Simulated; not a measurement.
# ZnPtC6N6, r2SCAN: a self-consistent calculation at fixed positions

Program: an electronic-structure code (development build), plane waves with its own PAW datasets. The cell is strained, with displaced atoms. It was generated, and needn't be a real material.

## Input

Lengths are in Å, energies in eV and positions fractional. Keys for the starting density, mixing and convergence are left out.

```yaml
crystal:
  lattice:
    - [-0.08104211, 5.56791805, 5.42009924]
    - [5.32716467, -0.07186791, 5.41092504]
    - [5.24080535, 5.47238453, 0.0144914]
  atoms:
    - { symbol: Zn, position: [0.50273123, 0.4973546, 0.5006285] }
    - { symbol: Pt, position: [0.0004741, 0.99874523, 0.99729507] }
    - { symbol: C, position: [0.19524094, 0.19371341, 0.80800846] }
    - { symbol: C, position: [0.80810338, 0.81108876, 0.19033277] }
    - { symbol: C, position: [0.80514785, 0.19547066, 0.19200536] }
    - { symbol: C, position: [0.19368168, 0.81337213, 0.80245556] }
    - { symbol: C, position: [0.19381974, 0.80545093, 0.19201065] }
    - { symbol: C, position: [0.80554473, 0.19143391, 0.80927809] }
    - { symbol: "N", position: [0.29529511, 0.29771608, 0.70480344] }
    - { symbol: "N", position: [0.70512442, 0.703022, 0.29511086] }
    - { symbol: "N", position: [0.70305489, 0.29407338, 0.29861578] }
    - { symbol: "N", position: [0.29483131, 0.7008309, 0.70610766] }
    - { symbol: "N", position: [0.29912755, 0.70071551, 0.29725044] }
    - { symbol: "N", position: [0.70222649, 0.30099317, 0.70251515] }
kpoints:
  mp_grid: { grid: [3, 3, 3], shift: [0.0, 0.0, 0.0] }
magnetization:
  spin_polarized: false
scf:
  occupations: { method: fermi_dirac, width: 0.0118 }
  lower_state_search: "off"
hamiltonian:
  pseudopotentials: { kind: paw }
  xc: r2scan
basis:
  ecutwfc: 500
```

## Result

- Free energy: -19676.0947 eV per cell, -1405.4353 eV per atom (its zero depends on the PAW datasets)
- Energy extrapolated to zero smearing: -19676.0947 eV per cell
- Valence electrons: 84
- k-points at the start of the run: 14
- Spin: not polarised

Electrons near each atom are the smooth valence density's integral over a sphere (radii in Å: Zn 1.40, Pt 1.40, C 1.06, N 1.02). The spheres may overlap, only waves up to 11 Å⁻¹ are summed, and the values aren't ionic charges.

| Atom | Electrons |
|---|---|
| Zn 1 | 11.12 |
| Pt 2 | 17.40 |
| C 3 | 4.83 |
| C 4 | 4.70 |
| C 5 | 4.89 |
| C 6 | 4.84 |
| C 7 | 4.52 |
| C 8 | 4.54 |
| N 9 | 5.47 |
| N 10 | 5.36 |
| N 11 | 5.51 |
| N 12 | 5.44 |
| N 13 | 5.28 |
| N 14 | 5.29 |

Long-wave Fourier components of the smooth valence density, as its integral over the cell times exp(-iG·r), in electrons:

| h k l | d, Å | Re | Im |
|---|---|---|---|
| 1 0 0 | 6.337 | 4.13 | 0.11 |
| 0 1 0 | 6.323 | 4.12 | -0.15 |
| 1 1 1 | 6.213 | 4.21 | 0.35 |
| 0 0 1 | 6.191 | 4.29 | 0.39 |
| 1 0 1 | 5.554 | 44.4 | 0.05 |
| 1 1 0 | 5.408 | 43.9 | 0.26 |
| 0 1 1 | 5.323 | 43.7 | 0.46 |
| 1 -1 0 | 3.903 | 14.4 | -0.47 |
| 2 1 1 | 3.883 | 14.2 | 0.35 |
| 0 1 -1 | 3.866 | 14.4 | 0.16 |
| 1 2 1 | 3.796 | 14.1 | 0.64 |
| 1 0 -1 | 3.792 | 13.8 | -0.40 |
| 1 1 2 | 3.785 | 14.1 | 0.36 |
| 2 0 1 | 3.361 | 3.67 | 0.44 |

This state isn't known to be the ground state.
